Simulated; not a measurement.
# Se4CrNb2, a composed functional: a self-consistent calculation at fixed positions

Program: an electronic-structure code (development build), plane waves with its own PAW datasets. The cell is strained, with displaced atoms. It was generated, and needn't be a real material.

## Input

Lengths are in Å, energies in eV and positions fractional. Keys for the starting density, mixing and convergence are left out.

```yaml
crystal:
  lattice:
    - [0.005585, 3.422994, -0.00673]
    - [3.872163, -1.715743, 5.317502]
    - [3.015904, 0.015501, -5.35109]
  atoms:
    - { symbol: Se, position: [0.614938, 0.27118, 0.975154] }
    - { symbol: Se, position: [0.358691, 0.725229, 0.025426] }
    - { symbol: Cr, position: [0.989736, 0.004223, 0.010229] }
    - { symbol: Se, position: [0.878056, 0.790752, 0.552882] }
    - { symbol: Se, position: [0.112651, 0.202157, 0.46006] }
    - { symbol: Nb, position: [0.262566, 0.515768, 0.316428] }
    - { symbol: Nb, position: [0.761355, 0.492344, 0.687646] }
kpoints:
  mp_grid: { grid: [4, 2, 2], shift: [0, 0, 0] }
magnetization:
  spin_polarized: false
scf:
  occupations: { method: methfessel_paxton, width: 0.1581 }
hamiltonian:
  pseudopotentials: { kind: paw }
  xc:
    exchange: pbe
    correlation: pbe
    exx: [{ coeff: 0.349, omega: 1.106 }, { coeff: 0.044 }]
total_charge: -1
basis:
  ecutwfc: 420
```

## Result

The hybrid ran on the mesh above. Its free energy and density were then corrected to a 6×3×3 mesh, by adding the change that a PBE run showed between the two meshes.

- Free energy: -34358.4568 eV per cell, -4908.3510 eV per atom (its zero depends on the PAW datasets)
- Valence electrons: 105
- k-points at the start of the run: 12
- Spin: not polarised

Electrons near each atom are the smooth valence density's integral over a sphere (radii in Å: Se 1.40, Cr 1.40, Nb 1.40). The spheres may overlap, only waves up to 11 Å⁻¹ are summed, and the values aren't ionic charges.

| Atom | Electrons |
|---|---|
| Se 1 | 15.35 |
| Se 2 | 15.38 |
| Cr 3 | 13.56 |
| Se 4 | 15.53 |
| Se 5 | 15.42 |
| Nb 6 | 11.76 |
| Nb 7 | 11.78 |

Long-wave Fourier components of the smooth valence density, as its integral over the cell times exp(-iG·r), in electrons:

| h k l | d, Å | Re | Im |
|---|---|---|---|
| 0 1 0 | 5.985 | -5.35 | 0.34 |
| 0 0 1 | 5.590 | 4.72 | 0.35 |
| 0 1 -1 | 5.335 | 11.0 | 0.29 |
| 0 1 1 | 3.436 | 5.05 | -0.97 |
| 1 0 0 | 3.292 | 11.0 | -0.17 |
| 1 -1 0 | 3.290 | 14.3 | 0.08 |
| 0 2 -1 | 3.260 | 7.45 | 1.63 |
| 0 1 -2 | 3.066 | 3.27 | 0.14 |
| 1 -1 1 | 2.995 | -2.64 | -0.80 |
| 0 2 0 | 2.993 | -16.6 | -2.49 |
| 1 0 -1 | 2.982 | -1.81 | -1.42 |
| 0 0 2 | 2.795 | 37.3 | -2.42 |
| 1 0 1 | 2.710 | -36.7 | -0.11 |
| 1 -1 -1 | 2.699 | -36.3 | -0.25 |

This state isn't known to be the ground state.
